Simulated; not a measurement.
# Eu2Na2S4, PBE with spin-orbit coupling: a self-consistent calculation at fixed positions

Program: an electronic-structure code (development build), plane waves with its own PAW datasets. The cell is a known structure type with other elements put in, at an estimated volume. It was generated, and needn't be a real material.

## Input

Lengths are in Å, energies in eV and positions fractional. Keys for the starting density, mixing and convergence are left out.

```yaml
crystal:
  lattice:
    - [8.155424, 0.0, 0.0]
    - [-2.038856, 3.531405, 0.0]
    - [-2.038856, 1.177135, 6.818492]
  atoms:
    - { symbol: Eu, position: [0.25, 0.5, 0.5], spin: 7, spin_axis: [-0.28264, 0.16319, 0.94524] }
    - { symbol: Eu, position: [0.75, 0.5, 0.5], spin: 7, spin_axis: [-0.28264, 0.16319, 0.94524] }
    - { symbol: Na, position: [0.0, 0.0, 0.0] }
    - { symbol: Na, position: [0.5, 0.0, 0.0] }
    - { symbol: S, position: [0.1213, 0.7574, 0.7278] }
    - { symbol: S, position: [0.6213, 0.7574, 0.7278] }
    - { symbol: S, position: [0.3787, 0.2426, 0.2722] }
    - { symbol: S, position: [0.8787, 0.2426, 0.2722] }
kpoints:
  mp_grid: { grid: [3, 5, 3], shift: [0.5, 0.0, 0.5] }
magnetization:
  noncollinear: true
  spin_orbit: true
scf:
  occupations: { method: cold, width: 0.0616 }
hamiltonian:
  pseudopotentials: { kind: paw_fr }
  xc: pbe
basis:
  ecutwfc: 420
```

## Result

- Free energy: -24145.4255 eV per cell, -3018.1782 eV per atom (its zero depends on the PAW datasets)
- Energy extrapolated to zero smearing: -24145.4254 eV per cell
- Valence electrons: 76
- k-points at the start of the run: 23
- Spin: spinor wavefunctions
- Total spin moment of the cell: about (-0.7, -1.5, 11.8) μB

Electrons near each atom are the smooth valence density's integral over a sphere (radii in Å: Eu 1.40, Na 1.40, S 1.32). The spheres may overlap, only waves up to 11 Å⁻¹ are summed, and the values aren't ionic charges. The spin moments are the program's own, under a smooth weight round each atom that overlaps its neighbours', so an atom can show some of a neighbour's spin and they needn't add up to the total.

| Atom | Electrons | Spin moment (x, y, z), μB |
|---|---|---|
| Eu 1 | 14.71 | -0.36, -0.77, 5.93 |
| Eu 2 | 14.71 | -0.36, -0.77, 5.93 |
| Na 3 | 8.21 | 0.00, 0.00, -0.01 |
| Na 4 | 8.21 | 0.00, 0.00, -0.01 |
| S 5 | 5.33 | 0.01, 0.02, -0.13 |
| S 6 | 5.33 | 0.01, 0.02, -0.13 |
| S 7 | 5.33 | 0.01, 0.02, -0.13 |
| S 8 | 5.33 | 0.01, 0.02, -0.13 |

Long-wave Fourier components of the smooth valence density, as its integral over the cell times exp(-iG·r), in electrons:

| h k l | d, Å | Re | Im |
|---|---|---|---|
| 0 0 1 | 6.819 | -15.9 | 0.00 |
| 0 1 0 | 3.480 | -6.93 | 0.00 |
| 2 0 0 | 3.480 | -6.93 | 0.00 |
| 2 -1 -1 | 3.480 | -6.93 | 0.00 |
| 0 0 2 | 3.409 | 22.8 | 0.00 |
| 0 1 1 | 3.338 | 22.2 | 0.00 |
| 2 0 -1 | 3.338 | 22.2 | 0.00 |
| 2 -1 0 | 3.338 | 22.2 | 0.00 |
| 0 1 -1 | 2.906 | 41.8 | 0.00 |
| 2 0 1 | 2.906 | 41.8 | 0.00 |
| 2 -1 -2 | 2.906 | 41.8 | 0.00 |
| 0 1 2 | 2.673 | -2.56 | 0.00 |
| 2 0 -2 | 2.673 | -2.56 | 0.00 |
| 2 -1 1 | 2.673 | -2.56 | 0.00 |

This state isn't known to be the ground state.
